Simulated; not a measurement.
# Sb3CuHf2, a composed functional: a self-consistent calculation at fixed positions

Program: an electronic-structure code (development build), plane waves with its own PAW datasets. The cell is strained, with displaced atoms. It was generated, and needn't be a real material.

## Input

Lengths are in Å, energies in eV and positions fractional. Keys for the starting density, mixing and convergence are left out.

```yaml
crystal:
  lattice:
    - [4.037194, -0.000493, -0.02241]
    - [-0.000493, 4.039453, -0.034978]
    - [-0.049114, -0.076659, 8.571194]
  atoms:
    - { symbol: Sb, position: [0.487809, 0.551963, 0.044182], spin: 0.0 }
    - { symbol: Cu, position: [0.954661, 0.039794, 0.999574], spin: 1.0 }
    - { symbol: Hf, position: [0.001636, 0.571435, 0.773249], spin: 0.0 }
    - { symbol: Hf, position: [0.562123, 0.978186, 0.280931], spin: 0.0 }
    - { symbol: Sb, position: [0.955505, 0.44969, 0.386702], spin: 0.0 }
    - { symbol: Sb, position: [0.559719, 0.072494, 0.568221], spin: 0.0 }
kpoints:
  mp_grid: { grid: [3, 3, 1], shift: [0, 0, 0] }
magnetization:
  spin_polarized: true
scf:
  occupations: { method: gaussian, width: 0.0342 }
hamiltonian:
  pseudopotentials: { kind: paw }
  xc: { preset: r2scan0, exx: 0.349 }
basis:
  ecutwfc: 500
```

## Result

The hybrid ran on the mesh above. Its free energy and density were then corrected to a 5×5×2 mesh, by adding the change that an r2SCAN run showed between the two meshes.

- Free energy: -57578.3975 eV per cell, -9596.3996 eV per atom (its zero depends on the PAW datasets)
- Valence electrons: 116
- k-points at the start of the run: 5
- Spin: collinear
- Total spin moment of the cell: about 0.3 μB

Electrons near each atom are the smooth valence density's integral over a sphere (radii in Å: Sb 1.40, Cu 1.40, Hf 1.40). The spheres may overlap, only waves up to 11 Å⁻¹ are summed, and the values aren't ionic charges. The spin moments are the program's own, from other spheres that don't overlap.

| Atom | Electrons | Spin moment, μB |
|---|---|---|
| Sb 1 | 13.26 | -0.01 |
| Cu 2 | 18.50 | 0.01 |
| Hf 3 | 23.55 | 0.12 |
| Hf 4 | 24.19 | 0.02 |
| Sb 5 | 13.36 | 0.02 |
| Sb 6 | 13.32 | 0.02 |

Long-wave Fourier components of the smooth valence density, as its integral over the cell times exp(-iG·r), in electrons:

| h k l | d, Å | Re | Im |
|---|---|---|---|
| 0 0 1 | 8.570 | 7.40 | -6.87 |
| 0 0 2 | 4.285 | -3.93 | 10.7 |
| 0 1 0 | 4.039 | 6.86 | 2.83 |
| 1 0 0 | 4.037 | 6.41 | 18.4 |
| 0 1 -1 | 3.679 | 3.57 | 29.7 |
| 1 0 -1 | 3.668 | 5.28 | -32.6 |
| 1 0 1 | 3.636 | 20.3 | 25.7 |
| 0 1 1 | 3.629 | -6.21 | -16.5 |
| 0 1 -2 | 2.965 | 11.6 | -5.69 |
| 1 0 -2 | 2.955 | 3.54 | -18.2 |
| 1 0 2 | 2.922 | -1.91 | 18.0 |
| 0 1 2 | 2.914 | 8.28 | -20.7 |
| 0 0 3 | 2.857 | 24.3 | -6.35 |
| 1 -1 0 | 2.856 | -26.4 | 11.7 |

A later search on this cell and these settings reached a state 9.3 meV per atom lower, so the state above isn't the ground state.
